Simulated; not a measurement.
# Li4Zn2Sn2S8, r2SCAN: a self-consistent calculation at fixed positions

Program: an electronic-structure code (development build), plane waves with its own PAW datasets. The cell is a known structure type with other elements put in, then strained and with its atoms displaced. It was generated, and needn't be a real material.

## Input

Lengths are in Å, energies in eV and positions fractional. Keys for the starting density, mixing and convergence are left out.

```yaml
crystal:
  lattice:
    - [6.395244, 0.153393, -0.076198]
    - [0.161321, 6.683973, -0.039729]
    - [-0.101822, -0.047203, 7.890554]
  atoms:
    - { symbol: Li, position: [0.366418, 0.169811, 0.358574] }
    - { symbol: Li, position: [0.872496, 0.849177, 0.857462] }
    - { symbol: Li, position: [0.366481, 0.664123, 0.091331] }
    - { symbol: Li, position: [0.870952, 0.328962, 0.585534] }
    - { symbol: Zn, position: [0.361469, 0.677511, 0.602867] }
    - { symbol: Zn, position: [0.871655, 0.318948, 0.108873] }
    - { symbol: Sn, position: [0.856823, 0.826485, 0.355901] }
    - { symbol: Sn, position: [0.362966, 0.183707, 0.85524] }
    - { symbol: S, position: [0.482612, 0.816901, 0.358906] }
    - { symbol: S, position: [0.992382, 0.179648, 0.858828] }
    - { symbol: S, position: [0.488722, 0.336944, 0.60322] }
    - { symbol: S, position: [0.99545, 0.653275, 0.10636] }
    - { symbol: S, position: [0.497996, 0.844192, 0.844707] }
    - { symbol: S, position: [0.995227, 0.154258, 0.355071] }
    - { symbol: S, position: [0.999311, 0.677996, 0.61506] }
    - { symbol: S, position: [0.485855, 0.333844, 0.102513] }
kpoints:
  mp_grid: { grid: [3, 3, 3], shift: [0.5, 0.5, 0.0] }
magnetization:
  spin_polarized: false
scf:
  occupations: { method: fermi_dirac }
  lower_state_search: "off"
hamiltonian:
  pseudopotentials: { kind: paw }
  xc: r2scan
basis:
  ecutwfc: 500
```

## Result

- Free energy: -26812.1934 eV per cell, -1675.7621 eV per atom (its zero depends on the PAW datasets)
- Energy extrapolated to zero smearing: -26812.1934 eV per cell
- Valence electrons: 112
- k-points at the start of the run: 14
- Spin: not polarised

Electrons near each atom are the smooth valence density's integral over a sphere (radii in Å: Li 1.40, Zn 1.40, Sn 1.40, S 1.32). The spheres may overlap, only waves up to 11 Å⁻¹ are summed, and the values aren't ionic charges.

| Atom | Electrons |
|---|---|
| Li 1 | 2.91 |
| Li 2 | 2.94 |
| Li 3 | 2.94 |
| Li 4 | 2.89 |
| Zn 5 | 11.40 |
| Zn 6 | 11.31 |
| Sn 7 | 12.32 |
| Sn 8 | 12.42 |
| S 9 | 5.42 |
| S 10 | 5.45 |
| S 11 | 5.40 |
| S 12 | 5.38 |
| S 13 | 5.42 |
| S 14 | 5.44 |
| S 15 | 5.41 |
| S 16 | 5.45 |

Long-wave Fourier components of the smooth valence density, as the integral over the cell of the density times exp(-iG·r), in electrons:

| h k l | d, Å | Re | Im |
|---|---|---|---|
| 0 0 1 | 7.888 | -0.44 | 0.12 |
| 0 1 0 | 6.678 | 0.96 | -0.55 |
| 1 0 0 | 6.388 | 0.32 | -1.16 |
| 0 1 -1 | 5.125 | -3.85 | -22.1 |
| 0 1 1 | 5.069 | 2.51 | -21.6 |
| 1 0 -1 | 5.025 | -15.8 | 16.6 |
| 1 0 1 | 4.906 | 19.7 | -14.2 |
| 1 1 0 | 4.731 | -0.62 | 1.23 |
| 1 -1 0 | 4.510 | 1.64 | 1.51 |
| 1 1 -1 | 4.104 | -6.98 | -5.15 |
| 1 1 1 | 4.011 | -7.14 | -7.57 |
| 0 0 2 | 3.944 | 0.37 | 0.57 |
| 1 -1 -1 | 3.932 | -7.60 | -5.54 |
| 1 -1 1 | 3.899 | -3.94 | -7.54 |

This state isn't known to be the ground state.
